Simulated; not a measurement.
# Al4Te2O2, revPBE: a self-consistent calculation at fixed positions

Program: an electronic-structure code (development build), plane waves with its own PAW datasets. The cell is a known structure type with other elements put in, at an estimated volume. It was generated, and needn't be a real material.

## Input

Lengths are in Å, energies in eV and positions fractional. Keys for the starting density, mixing and convergence are left out.

```yaml
crystal:
  lattice:
    - [4.201314, 0.0, 0.0]
    - [0.0, 4.201314, 0.0]
    - [0.0, 0.0, 8.299366]
  atoms:
    - { symbol: Al, position: [0.75, 0.75, 0.16449] }
    - { symbol: Al, position: [0.25, 0.25, 0.83551] }
    - { symbol: Al, position: [0.25, 0.75, 0.5] }
    - { symbol: Al, position: [0.75, 0.25, 0.5] }
    - { symbol: Te, position: [0.25, 0.25, 0.20113] }
    - { symbol: Te, position: [0.75, 0.75, 0.79887] }
    - { symbol: O, position: [0.75, 0.75, 0.411] }
    - { symbol: O, position: [0.25, 0.25, 0.589] }
kpoints:
  mp_grid: { grid: [4, 4, 2], shift: [0.5, 0.5, 0.5] }
magnetization:
  spin_polarized: false
scf:
  occupations: { method: cold, width: 0.0192 }
  lower_state_search: "off"
hamiltonian:
  pseudopotentials: { kind: paw }
  xc: revpbe
basis:
  ecutwfc: 420
```

## Result

- Free energy: -17268.5405 eV per cell, -2158.5676 eV per atom (its zero depends on the PAW datasets)
- Energy extrapolated to zero smearing: -17268.5395 eV per cell
- Valence electrons: 56
- k-points at the start of the run: 3
- Spin: not polarised

Electrons near each atom are the smooth valence density's integral over a sphere (radii in Å: Al 1.40, Te 1.40, O 0.95). The spheres may overlap, only waves up to 11 Å⁻¹ are summed, and the values aren't ionic charges.

| Atom | Electrons |
|---|---|
| Al 1 | 1.93 |
| Al 2 | 1.93 |
| Al 3 | 1.96 |
| Al 4 | 1.96 |
| Te 5 | 14.13 |
| Te 6 | 14.13 |
| O 7 | 5.63 |
| O 8 | 5.63 |

Long-wave Fourier components of the smooth valence density, as its integral over the cell times exp(-iG·r), in electrons:

| h k l | d, Å | Re | Im |
|---|---|---|---|
| 0 0 1 | 8.299 | -3.15 | 0.00 |
| 0 0 2 | 4.150 | -13.6 | 0.00 |
| 0 1 1 | 3.748 | -14.3 | 0.00 |
| 0 1 -1 | 3.748 | 14.3 | 0.00 |
| 1 0 1 | 3.748 | -14.3 | 0.00 |
| 1 0 -1 | 3.748 | 14.3 | 0.00 |
| 1 1 0 | 2.971 | -27.5 | 0.00 |
| 1 -1 0 | 2.971 | 27.5 | 0.00 |
| 0 1 2 | 2.952 | -17.8 | 0.00 |
| 0 1 -2 | 2.952 | 17.8 | 0.00 |
| 1 0 2 | 2.952 | -17.8 | 0.00 |
| 1 0 -2 | 2.952 | 17.8 | 0.00 |
| 1 1 1 | 2.797 | 0.96 | 0.00 |
| 1 1 -1 | 2.797 | 0.96 | 0.00 |

This state isn't known to be the ground state.
